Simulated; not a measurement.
# Rh4Mn2Sn2, r2SCAN0: a self-consistent calculation at fixed positions

Program: an electronic-structure code (development build), plane waves with its own PAW datasets. The cell is strained, with displaced atoms. It was generated, and needn't be a real material.

## Input

Lengths are in Å, energies in eV and positions fractional. Keys for the starting density, mixing and convergence are left out.

```yaml
crystal:
  lattice:
    - [-3.055079, -0.000243, 3.04937]
    - [3.030442, 0.106037, 3.024733]
    - [0.10628, 6.087196, 0.105795]
  atoms:
    - { symbol: Rh, position: [0.952786, 0.505115, 0.234936] }
    - { symbol: Rh, position: [0.502124, 0.978631, 0.729969] }
    - { symbol: Rh, position: [0.987536, 0.491244, 0.760819] }
    - { symbol: Rh, position: [0.49877, 0.025384, 0.251819] }
    - { symbol: Mn, position: [0.008134, 0.998491, 0.021766] }
    - { symbol: Mn, position: [0.493733, 0.489945, 0.495245] }
    - { symbol: Sn, position: [0.017535, 0.978825, 0.498625] }
    - { symbol: Sn, position: [0.484543, 0.491132, 0.011982] }
kpoints:
  mp_grid: { grid: [3, 3, 2], shift: [0, 0, 0] }
magnetization:
  spin_polarized: false
scf:
  occupations: { method: fermi_dirac }
hamiltonian:
  pseudopotentials: { kind: paw }
  xc: r2scan0
basis:
  ecutwfc: 500
```

## Result

The hybrid ran on the mesh above. Its free energy and density were then corrected to a 4×4×3 mesh, by adding the change that an r2SCAN run showed between the two meshes.

- Free energy: -45533.3054 eV per cell, -5691.6632 eV per atom (its zero depends on the PAW datasets)
- Valence electrons: 126
- k-points at the start of the run: 10
- Spin: not polarised

Electrons near each atom are the smooth valence density's integral over a sphere (radii in Å: Rh 1.40, Mn 1.40, Sn 1.40). The spheres may overlap, only waves up to 11 Å⁻¹ are summed, and the values aren't ionic charges.

| Atom | Electrons |
|---|---|
| Rh 1 | 16.73 |
| Rh 2 | 16.56 |
| Rh 3 | 16.54 |
| Rh 4 | 16.74 |
| Mn 5 | 14.66 |
| Mn 6 | 14.63 |
| Sn 7 | 12.68 |
| Sn 8 | 12.76 |

Long-wave Fourier components of the smooth valence density, as the integral over the cell of the density times exp(-iG·r), in electrons:

| h k l | d, Å | Re | Im |
|---|---|---|---|
| 0 0 1 | 6.082 | 0.23 | -3.35 |
| 1 0 0 | 4.316 | -0.66 | 1.81 |
| 0 1 0 | 4.278 | -0.31 | -0.51 |
| 0 1 1 | 3.583 | -2.07 | -1.79 |
| 1 0 -1 | 3.520 | 5.65 | 0.35 |
| 1 0 1 | 3.520 | 10.0 | 0.39 |
| 0 1 -1 | 3.420 | 3.21 | -0.41 |
| 1 -1 0 | 3.041 | -5.50 | -6.59 |
| 0 0 2 | 3.041 | -5.96 | -6.41 |
| 1 1 0 | 3.036 | -5.55 | -1.89 |
| 1 -1 -1 | 2.759 | 6.11 | 4.06 |
| 1 1 1 | 2.755 | 1.12 | -3.13 |
| 1 -1 1 | 2.683 | -6.19 | -1.45 |
| 1 1 -1 | 2.679 | -1.82 | 1.80 |

This state isn't known to be the ground state. Spin polarisation was switched off, and a magnetic state may lie much lower.
